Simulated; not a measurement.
# Sr2H2Ca2, a composed functional: a self-consistent calculation at fixed positions

Program: an electronic-structure code (development build), plane waves with its own PAW datasets. The cell is a known structure type with other elements put in, then strained and with its atoms displaced. It was generated, and needn't be a real material.

## Input

Lengths are in Å, energies in eV and positions fractional. Keys for the starting density, mixing and convergence are left out.

```yaml
crystal:
  lattice:
    - [4.193172, -0.024852, 0.014185]
    - [-0.024852, 4.194121, -0.024838]
    - [0.024308, -0.042564, 7.318104]
  atoms:
    - { symbol: Sr, position: [0.992313, 0.496634, 0.153443] }
    - { symbol: Sr, position: [0.522243, 0.971875, 0.845566] }
    - { symbol: H, position: [0.004721, 0.985654, 0.998722] }
    - { symbol: H, position: [0.520764, 0.483593, 0.004621] }
    - { symbol: Ca, position: [0.000925, 0.471983, 0.682919] }
    - { symbol: Ca, position: [0.508189, 0.002027, 0.318003] }
kpoints:
  mp_grid: { grid: [4, 4, 3], shift: [0.0, 0.0, 0.0] }
magnetization:
  spin_polarized: false
scf:
  occupations: { method: gaussian, width: 0.0303 }
  lower_state_search: "off"
hamiltonian:
  pseudopotentials: { kind: paw }
  xc: { exchange: r2scan, correlation: pbesol }
basis:
  ecutwfc: 500
```

## Result

- Free energy: -10804.1235 eV per cell, -1800.6872 eV per atom (its zero depends on the PAW datasets)
- Energy extrapolated to zero smearing: -10804.1226 eV per cell
- Valence electrons: 42
- k-points at the start of the run: 26
- Spin: not polarised

Electrons near each atom are the smooth valence density's integral over a sphere (radii in Å: Sr 1.40, H 0.66, Ca 1.40). The spheres may overlap, only waves up to 11 Å⁻¹ are summed, and the values aren't ionic charges.

| Atom | Electrons |
|---|---|
| Sr 1 | 8.24 |
| Sr 2 | 8.24 |
| H 3 | 0.66 |
| H 4 | 0.66 |
| Ca 5 | 8.47 |
| Ca 6 | 8.47 |

Long-wave Fourier components of the smooth valence density, as its integral over the cell times exp(-iG·r), in electrons:

| h k l | d, Å | Re | Im |
|---|---|---|---|
| 0 0 1 | 7.318 | 4.25 | 0.03 |
| 0 1 0 | 4.194 | 0.00 | -0.31 |
| 1 0 0 | 4.193 | 0.07 | 1.62 |
| 0 0 2 | 3.659 | -10.5 | -0.02 |
| 0 1 -1 | 3.657 | -0.18 | 3.33 |
| 1 0 1 | 3.648 | 0.00 | 3.04 |
| 1 0 -1 | 3.628 | 0.18 | -1.89 |
| 0 1 1 | 3.620 | -0.11 | -1.39 |
| 1 -1 0 | 2.983 | -18.1 | 2.22 |
| 1 1 0 | 2.948 | -18.1 | -1.02 |
| 1 -1 1 | 2.775 | -1.01 | 0.19 |
| 0 1 -2 | 2.773 | 1.38 | -15.2 |
| 1 0 2 | 2.766 | -0.58 | -15.8 |
| 1 -1 -1 | 2.750 | 2.64 | -0.23 |

This state isn't known to be the ground state.
